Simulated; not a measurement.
# Rb2, r2SCAN0: a self-consistent calculation at fixed positions

Program: an electronic-structure code (development build), plane waves with its own PAW datasets. The cell is a known structure type with other elements put in, at an estimated volume. It was generated, and needn't be a real material.

## Input

Lengths are in Å, energies in eV and positions fractional. Keys for the starting density, mixing and convergence are left out.

```yaml
crystal:
  lattice:
    - [1.835509, 3.179195, 0.0]
    - [-1.835509, 3.179195, 0.0]
    - [0.0, 0.0, 6.923087]
  atoms:
    - { symbol: Rb, position: [0.33333, 0.33334, 0.25] }
    - { symbol: Rb, position: [0.66666, 0.66667, 0.75] }
kpoints:
  mp_grid: { grid: [3, 3, 2], shift: [0, 0, 0] }
magnetization:
  spin_polarized: false
scf:
  occupations: { method: fermi_dirac }
hamiltonian:
  pseudopotentials: { kind: paw }
  xc: r2scan0
basis:
  ecutwfc: 500
```

## Result

The hybrid ran on the mesh above. Its free energy and density were then corrected to a 6×6×3 mesh, by adding the change that an r2SCAN run showed between the two meshes.

- Free energy: -6553.5518 eV per cell, -3276.7759 eV per atom (its zero depends on the PAW datasets)
- Valence electrons: 18
- k-points at the start of the run: 6
- Spin: not polarised

Electrons near each atom are the smooth valence density's integral over a sphere (radii in Å: Rb 1.40). The spheres may overlap, only waves up to 11 Å⁻¹ are summed, and the values aren't ionic charges.

| Atom | Electrons |
|---|---|
| Rb 1 | 7.51 |
| Rb 2 | 7.51 |

Long-wave Fourier components of the smooth valence density, as its integral over the cell times exp(-iG·r), in electrons:

| h k l | d, Å | Re | Im |
|---|---|---|---|
| 0 0 2 | 3.462 | -9.51 | 0.00 |
| 0 1 0 | 3.179 | -4.37 | 0.00 |
| 1 0 0 | 3.179 | -4.37 | 0.00 |
| 1 1 0 | 3.179 | -4.37 | 0.00 |
| 0 1 1 | 2.889 | -6.83 | 0.00 |
| 0 1 -1 | 2.889 | 6.83 | 0.00 |
| 1 0 1 | 2.889 | -6.83 | 0.00 |
| 1 0 -1 | 2.889 | 6.83 | 0.00 |
| 1 1 1 | 2.889 | 6.83 | 0.00 |
| 1 1 -1 | 2.889 | -6.83 | 0.00 |
| 0 1 2 | 2.341 | 2.79 | 0.00 |
| 0 1 -2 | 2.341 | 2.79 | 0.00 |
| 1 0 2 | 2.341 | 2.79 | 0.00 |
| 1 0 -2 | 2.341 | 2.79 | 0.00 |

This state isn't known to be the ground state.
